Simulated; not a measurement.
# Lu4S8Mg2, r2SCAN: a self-consistent calculation at fixed positions

Program: an electronic-structure code (development build), plane waves with its own PAW datasets. The cell is a slab in vacuum. It was generated, and needn't be a real material.

## Input

Lengths are in Å, energies in eV and positions fractional. Keys for the starting density, mixing and convergence are left out.

```yaml
crystal:
  lattice:
    - [7.87242, 0.0, 0.0]
    - [0.044174, -7.935276, 0.0]
    - [0.0, 0.0, 21.4722516]
  atoms:
    - { symbol: Lu, position: [0.922385, 0.319205, 0.53656071] }
    - { symbol: Lu, position: [0.450517, 0.303015, 0.54478958] }
    - { symbol: Lu, position: [0.675375, 0.051995, 0.40944213] }
    - { symbol: Lu, position: [0.667752, 0.550371, 0.40415139] }
    - { symbol: S, position: [0.430783, 0.315203, 0.39585974] }
    - { symbol: S, position: [0.433658, 0.83991, 0.40530061] }
    - { symbol: S, position: [0.716609, 0.569515, 0.53497137] }
    - { symbol: S, position: [0.170242, 0.546687, 0.53940499] }
    - { symbol: S, position: [0.933778, 0.314244, 0.40800413] }
    - { symbol: S, position: [0.939748, 0.819966, 0.40302597] }
    - { symbol: S, position: [0.692306, 0.047774, 0.53497666] }
    - { symbol: S, position: [0.180429, 0.058055, 0.52867944] }
    - { symbol: Mg, position: [0.205717, 0.822013, 0.47252528] }
    - { symbol: Mg, position: [0.670669, 0.812898, 0.60414026] }
kpoints:
  mp_grid: { grid: [3, 3, 1], shift: [0.5, 0.0, 0.0] }
magnetization:
  spin_polarized: false
scf:
  occupations: { method: fermi_dirac, width: 0.0155 }
  lower_state_search: "off"
hamiltonian:
  pseudopotentials: { kind: paw }
  xc: r2scan
efield:
  axis: 3
  dipole_correction: true
  amplitude: -0.284
basis:
  ecutwfc: 500
```

## Result

- Free energy: -70091.6730 eV per cell, -5006.5481 eV per atom (its zero depends on the PAW datasets)
- Energy extrapolated to zero smearing: -70091.6665 eV per cell
- Valence electrons: 168
- k-points at the start of the run: 5
- Spin: not polarised

Electrons near each atom are the smooth valence density's integral over a sphere (radii in Å: Lu 1.40, S 1.32, Mg 1.40). The spheres may overlap, only waves up to 11 Å⁻¹ are summed, and the values aren't ionic charges.

| Atom | Electrons |
|---|---|
| Lu 1 | 22.76 |
| Lu 2 | 22.55 |
| Lu 3 | 22.71 |
| Lu 4 | 22.61 |
| S 5 | 5.19 |
| S 6 | 5.39 |
| S 7 | 5.38 |
| S 8 | 5.27 |
| S 9 | 5.20 |
| S 10 | 5.21 |
| S 11 | 5.40 |
| S 12 | 5.32 |
| Mg 13 | 9.14 |
| Mg 14 | 8.76 |

Long-wave Fourier components of the smooth valence density, as its integral over the cell times exp(-iG·r), in electrons:

| h k l | d, Å | Re | Im |
|---|---|---|---|
| 0 0 1 | 21.472 | -149 | -19.0 |
| 0 0 2 | 10.736 | 101 | 26.6 |
| 0 1 0 | 7.935 | -8.67 | -26.4 |
| 1 0 0 | 7.872 | -22.9 | 43.5 |
| 0 1 1 | 7.443 | 15.0 | 23.6 |
| 0 1 -1 | 7.443 | 1.99 | 29.6 |
| 1 0 1 | 7.391 | 32.9 | -27.2 |
| 1 0 -1 | 7.391 | 3.06 | -43.2 |
| 0 0 3 | 7.157 | -40.7 | -17.2 |
| 0 1 2 | 6.381 | -22.1 | -19.8 |
| 0 1 -2 | 6.381 | 6.16 | -33.5 |
| 1 0 2 | 6.348 | -29.3 | 0.91 |
| 1 0 -2 | 6.348 | 19.0 | 26.6 |
| 1 1 0 | 5.604 | 0.32 | -2.10 |

This state isn't known to be the ground state.
